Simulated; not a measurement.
# Be3Se3As, a composed functional: a self-consistent calculation at fixed positions

Program: an electronic-structure code (development build), plane waves with its own PAW datasets. The cell is a known structure type with other elements put in, then strained and with its atoms displaced. It was generated, and needn't be a real material.

## Input

Lengths are in Å, energies in eV and positions fractional. Keys for the starting density, mixing and convergence are left out.

```yaml
crystal:
  lattice:
    - [4.234385, 2.300113, 2.087268]
    - [-4.269696, 2.372603, 2.073617]
    - [0.045123, -4.613927, 2.009597]
  atoms:
    - { symbol: Be, position: [0.202979, 0.198018, 0.584671] }
    - { symbol: Be, position: [0.596037, 0.211757, 0.216374] }
    - { symbol: Be, position: [0.191587, 0.58649, 0.20524] }
    - { symbol: Se, position: [0.664301, 0.645201, 0.040276] }
    - { symbol: Se, position: [0.038334, 0.651435, 0.66044] }
    - { symbol: Se, position: [0.652904, 0.034648, 0.65297] }
    - { symbol: As, position: [0.753605, 0.743921, 0.744025] }
kpoints:
  mp_grid: { grid: [4, 4, 4], shift: [0.5, 0.0, 0.5] }
magnetization:
  spin_polarized: false
scf:
  occupations: { method: fermi_dirac }
  lower_state_search: "off"
hamiltonian:
  pseudopotentials: { kind: paw }
  xc:
    exchange: { pbe: { weight: 1.0, kappa: 0.553, mu: 0.1051 } }
    correlation: pbesol
basis:
  ecutwfc: 420
```

## Result

- Free energy: -21292.0133 eV per cell, -3041.7162 eV per atom (its zero depends on the PAW datasets)
- Energy extrapolated to zero smearing: -21291.9557 eV per cell
- Valence electrons: 69
- k-points at the start of the run: 32
- Spin: not polarised

Electrons near each atom are the smooth valence density's integral over a sphere (radii in Å: Be 1.31, Se 1.40, As 1.40). The spheres may overlap, only waves up to 11 Å⁻¹ are summed, and the values aren't ionic charges.

| Atom | Electrons |
|---|---|
| Be 1 | 1.22 |
| Be 2 | 1.27 |
| Be 3 | 1.25 |
| Se 4 | 16.04 |
| Se 5 | 16.09 |
| Se 6 | 15.73 |
| As 7 | 17.06 |

Long-wave Fourier components of the smooth valence density, as its integral over the cell times exp(-iG·r), in electrons:

| h k l | d, Å | Re | Im |
|---|---|---|---|
| 0 1 0 | 4.732 | -3.67 | 29.5 |
| 1 0 0 | 4.715 | -1.42 | 30.2 |
| 0 0 1 | 4.569 | -2.64 | 29.5 |
| 1 -1 0 | 4.252 | 5.02 | -2.05 |
| 0 1 -1 | 4.098 | 4.67 | -0.06 |
| 1 0 -1 | 4.038 | 5.89 | -0.51 |
| 1 -1 1 | 3.135 | 19.2 | -7.14 |
| 1 -1 -1 | 3.091 | 18.6 | 3.78 |
| 1 1 -1 | 3.053 | 19.8 | -4.35 |
| 1 1 0 | 2.840 | -21.6 | 9.96 |
| 1 0 1 | 2.835 | -19.6 | 10.5 |
| 0 1 1 | 2.822 | -21.9 | 9.35 |
| 1 -2 0 | 2.540 | -16.6 | -1.18 |
| 2 -1 0 | 2.532 | -12.8 | 3.68 |

This state isn't known to be the ground state.
